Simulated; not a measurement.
# Ru3B2Ce, PBE with spin-orbit coupling: a self-consistent calculation at fixed positions

Program: an electronic-structure code (development build), plane waves with its own PAW datasets. The cell is strained, with displaced atoms. It was generated, and needn't be a real material.

## Input

Lengths are in Å, energies in eV and positions fractional. Keys for the starting density, mixing and convergence are left out.

```yaml
crystal:
  lattice:
    - [5.47275829, -0.05822195, -0.02573078]
    - [-2.78680081, 4.78928358, 0.00889971]
    - [-0.01392451, -0.00247807, 2.96337297]
  atoms:
    - { symbol: Ru, position: [0.50720153, 0.99896379, 0.50218752], spin: 2, spin_axis: [-0.0047, -0.00084, 0.99999] }
    - { symbol: Ru, position: [0.49884747, 0.49799177, 0.48913797], spin: 2, spin_axis: [-0.0047, -0.00084, 0.99999] }
    - { symbol: Ru, position: [0.00282152, 0.4929039, 0.48575965], spin: 2, spin_axis: [-0.0047, -0.00084, 0.99999] }
    - { symbol: B, position: [0.33209585, 0.66327999, 0.97541901] }
    - { symbol: B, position: [0.6706584, 0.33357498, 0.01335239] }
    - { symbol: Ce, position: [0.99441903, 0.00503229, 0.99144781], spin: 1, spin_axis: [-0.0047, -0.00084, 0.99999] }
kpoints:
  mp_grid: { grid: [4, 4, 6], shift: [0.0, 0.0, 0.0] }
magnetization:
  noncollinear: true
  spin_orbit: true
scf:
  occupations: { method: fermi_dirac, width: 0.1416 }
hamiltonian:
  pseudopotentials: { kind: paw_fr }
  xc: pbe
basis:
  ecutwfc: 420
```

## Result

- Free energy: -24537.0637 eV per cell, -4089.5106 eV per atom (its zero depends on the PAW datasets)
- Energy extrapolated to zero smearing: -24536.8965 eV per cell
- Valence electrons: 66
- k-points at the start of the run: 96
- Spin: spinor wavefunctions, with every site's spin moment under 0.01 μB

Electrons near each atom are the smooth valence density's integral over a sphere (radii in Å: Ru 1.40, B 1.15, Ce 1.40). The spheres may overlap, only waves up to 11 Å⁻¹ are summed, and the values aren't ionic charges.

| Atom | Electrons |
|---|---|
| Ru 1 | 15.60 |
| Ru 2 | 15.59 |
| Ru 3 | 15.66 |
| B 4 | 3.29 |
| B 5 | 3.26 |
| Ce 6 | 9.55 |

Long-wave Fourier components of the smooth valence density, as its integral over the cell times exp(-iG·r), in electrons:

| h k l | d, Å | Re | Im |
|---|---|---|---|
| 1 -1 0 | 4.788 | -7.16 | 2.00 |
| 0 1 0 | 4.759 | -7.20 | -0.94 |
| 1 0 0 | 4.701 | -7.09 | 0.56 |
| 0 0 1 | 2.963 | -21.4 | -1.04 |
| 1 -2 0 | 2.771 | -2.81 | 0.06 |
| 2 -1 0 | 2.736 | -2.82 | 0.17 |
| 1 1 0 | 2.720 | -2.80 | 0.30 |
| 1 -1 -1 | 2.528 | 10.4 | -0.85 |
| 0 1 -1 | 2.518 | 10.4 | -1.23 |
| 1 0 -1 | 2.517 | 10.0 | 0.11 |
| 0 1 1 | 2.514 | 9.81 | 1.81 |
| 1 -1 1 | 2.511 | 9.88 | -0.46 |
| 1 0 1 | 2.497 | 10.3 | -0.19 |
| 2 -2 0 | 2.394 | 24.3 | -1.38 |

This state isn't known to be the ground state. An open f shell has many self-consistent states, and a run often ends in a higher one.
